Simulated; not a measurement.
# Si2SmHg2, PBE: a self-consistent calculation at fixed positions

Program: an electronic-structure code (development build), plane waves with its own PAW datasets. The cell is a known structure type with other elements put in, at an estimated volume. It was generated, and needn't be a real material.

## Input

Lengths are in Å, energies in eV and positions fractional. Keys for the starting density, mixing and convergence are left out.

```yaml
crystal:
  lattice:
    - [0.0, 4.361653, 0.0]
    - [4.361653, 0.0, 0.0]
    - [2.180826, 2.180826, -5.591997]
  atoms:
    - { symbol: Si, position: [0.378, 0.378, 0.244] }
    - { symbol: Si, position: [0.622, 0.622, 0.756] }
    - { symbol: Sm, position: [0.0, 0.0, 0.0] }
    - { symbol: Hg, position: [0.75, 0.25, 0.5] }
    - { symbol: Hg, position: [0.25, 0.75, 0.5] }
kpoints:
  mp_grid: { grid: [5, 5, 3], shift: [0.5, 0.5, 0.0] }
magnetization:
  spin_polarized: false
scf:
  occupations: { method: fermi_dirac }
  lower_state_search: "off"
hamiltonian:
  pseudopotentials: { kind: paw }
  xc: pbe
basis:
  ecutwfc: 420
```

## Result

- Free energy: -37138.6707 eV per cell, -7427.7341 eV per atom (its zero depends on the PAW datasets)
- Energy extrapolated to zero smearing: -37138.2461 eV per cell
- Valence electrons: 64
- k-points at the start of the run: 24
- Spin: not polarised

Electrons near each atom are the smooth valence density's integral over a sphere (radii in Å: Si 1.40, Sm 1.40, Hg 1.40). The spheres may overlap, only waves up to 11 Å⁻¹ are summed, and the values aren't ionic charges.

| Atom | Electrons |
|---|---|
| Si 1 | 3.33 |
| Si 2 | 3.33 |
| Sm 3 | 13.64 |
| Hg 4 | 18.83 |
| Hg 5 | 18.83 |

Long-wave Fourier components of the smooth valence density, as its integral over the cell times exp(-iG·r), in electrons:

| h k l | d, Å | Re | Im |
|---|---|---|---|
| 0 0 1 | 5.592 | -21.2 | 0.00 |
| 0 1 0 | 4.064 | 8.10 | 0.00 |
| 1 0 0 | 4.064 | 8.10 | 0.00 |
| 0 1 1 | 4.064 | 8.09 | 0.00 |
| 1 0 1 | 4.064 | 8.09 | 0.00 |
| 1 1 1 | 3.084 | -14.4 | 0.00 |
| 1 -1 0 | 3.084 | -14.4 | 0.00 |
| 0 1 -1 | 2.834 | 9.37 | 0.00 |
| 1 0 -1 | 2.834 | 9.37 | 0.00 |
| 0 1 2 | 2.834 | 9.37 | 0.00 |
| 1 0 2 | 2.834 | 9.37 | 0.00 |
| 0 0 2 | 2.796 | 29.8 | 0.00 |
| 1 -1 1 | 2.701 | 30.5 | 0.00 |
| 1 -1 -1 | 2.701 | 30.5 | 0.00 |

This state isn't known to be the ground state.
